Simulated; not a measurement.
# Be10Cs6, a composed functional: a self-consistent calculation at fixed positions

Program: an electronic-structure code (development build), plane waves with its own PAW datasets. The cell is a known structure type with other elements put in, at an estimated volume. It was generated, and needn't be a real material.

## Input

Lengths are in Å, energies in eV and positions fractional. Keys for the starting density, mixing and convergence are left out.

```yaml
crystal:
  lattice:
    - [4.952098, 4.019306, 0.0]
    - [4.952098, -4.019306, 0.0]
    - [0.0, 0.0, -10.104872]
  atoms:
    - { symbol: Be, position: [0.58378, 0.01436, 0.75] }
    - { symbol: Be, position: [0.41622, 0.98564, 0.25] }
    - { symbol: Be, position: [0.01436, 0.58378, 0.25] }
    - { symbol: Be, position: [0.98564, 0.41622, 0.75] }
    - { symbol: Be, position: [0.19504, 0.80496, 0.44602] }
    - { symbol: Be, position: [0.80496, 0.19504, 0.94602] }
    - { symbol: Be, position: [0.80496, 0.19504, 0.55398] }
    - { symbol: Be, position: [0.19504, 0.80496, 0.05398] }
    - { symbol: Be, position: [0.53799, 0.46201, 0.75] }
    - { symbol: Be, position: [0.46201, 0.53799, 0.25] }
    - { symbol: Cs, position: [0.70685, 0.70685, 0.0] }
    - { symbol: Cs, position: [0.29315, 0.29315, 0.5] }
    - { symbol: Cs, position: [0.29315, 0.29315, 0.0] }
    - { symbol: Cs, position: [0.70685, 0.70685, 0.5] }
    - { symbol: Cs, position: [0.1356, 0.8644, 0.75] }
    - { symbol: Cs, position: [0.8644, 0.1356, 0.25] }
kpoints:
  mp_grid: { grid: [3, 3, 2], shift: [0.0, 0.0, 0.0] }
magnetization:
  spin_polarized: false
scf:
  occupations: { method: fermi_dirac }
  lower_state_search: "off"
hamiltonian:
  pseudopotentials: { kind: paw }
  xc: { exchange: rpw86, correlation: vwn5 }
basis:
  ecutwfc: 420
```

## Result

- Free energy: -35689.5695 eV per cell, -2230.5981 eV per atom (its zero depends on the PAW datasets)
- Energy extrapolated to zero smearing: -35689.3833 eV per cell
- Valence electrons: 74
- k-points at the start of the run: 8
- Spin: not polarised

Electrons near each atom are the smooth valence density's integral over a sphere (radii in Å: Be 1.31, Cs 1.40). The spheres may overlap, only waves up to 11 Å⁻¹ are summed, and the values aren't ionic charges.

| Atom | Electrons |
|---|---|
| Be 1 | 1.40 |
| Be 2 | 1.40 |
| Be 3 | 1.40 |
| Be 4 | 1.40 |
| Be 5 | 1.41 |
| Be 6 | 1.41 |
| Be 7 | 1.41 |
| Be 8 | 1.41 |
| Be 9 | 1.38 |
| Be 10 | 1.38 |
| Cs 11 | 6.76 |
| Cs 12 | 6.76 |
| Cs 13 | 6.76 |
| Cs 14 | 6.76 |
| Cs 15 | 6.76 |
| Cs 16 | 6.76 |

Long-wave Fourier components of the smooth valence density, as its integral over the cell times exp(-iG·r), in electrons:

| h k l | d, Å | Re | Im |
|---|---|---|---|
| 0 1 0 | 6.242 | 1.13 | 0.00 |
| 1 0 0 | 6.242 | 1.13 | 0.00 |
| 0 1 1 | 5.310 | -5.15 | 0.00 |
| 0 1 -1 | 5.310 | 5.15 | 0.00 |
| 1 0 1 | 5.310 | 5.15 | 0.00 |
| 1 0 -1 | 5.310 | -5.15 | 0.00 |
| 0 0 2 | 5.052 | 7.98 | 0.00 |
| 1 1 0 | 4.952 | -4.78 | 0.00 |
| 1 -1 0 | 4.019 | 12.6 | 0.00 |
| 0 1 2 | 3.927 | -8.03 | 0.00 |
| 0 1 -2 | 3.927 | -8.03 | 0.00 |
| 1 0 2 | 3.927 | -8.03 | 0.00 |
| 1 0 -2 | 3.927 | -8.03 | 0.00 |
| 1 -1 1 | 3.735 | 6.89 | 0.00 |

This state isn't known to be the ground state.
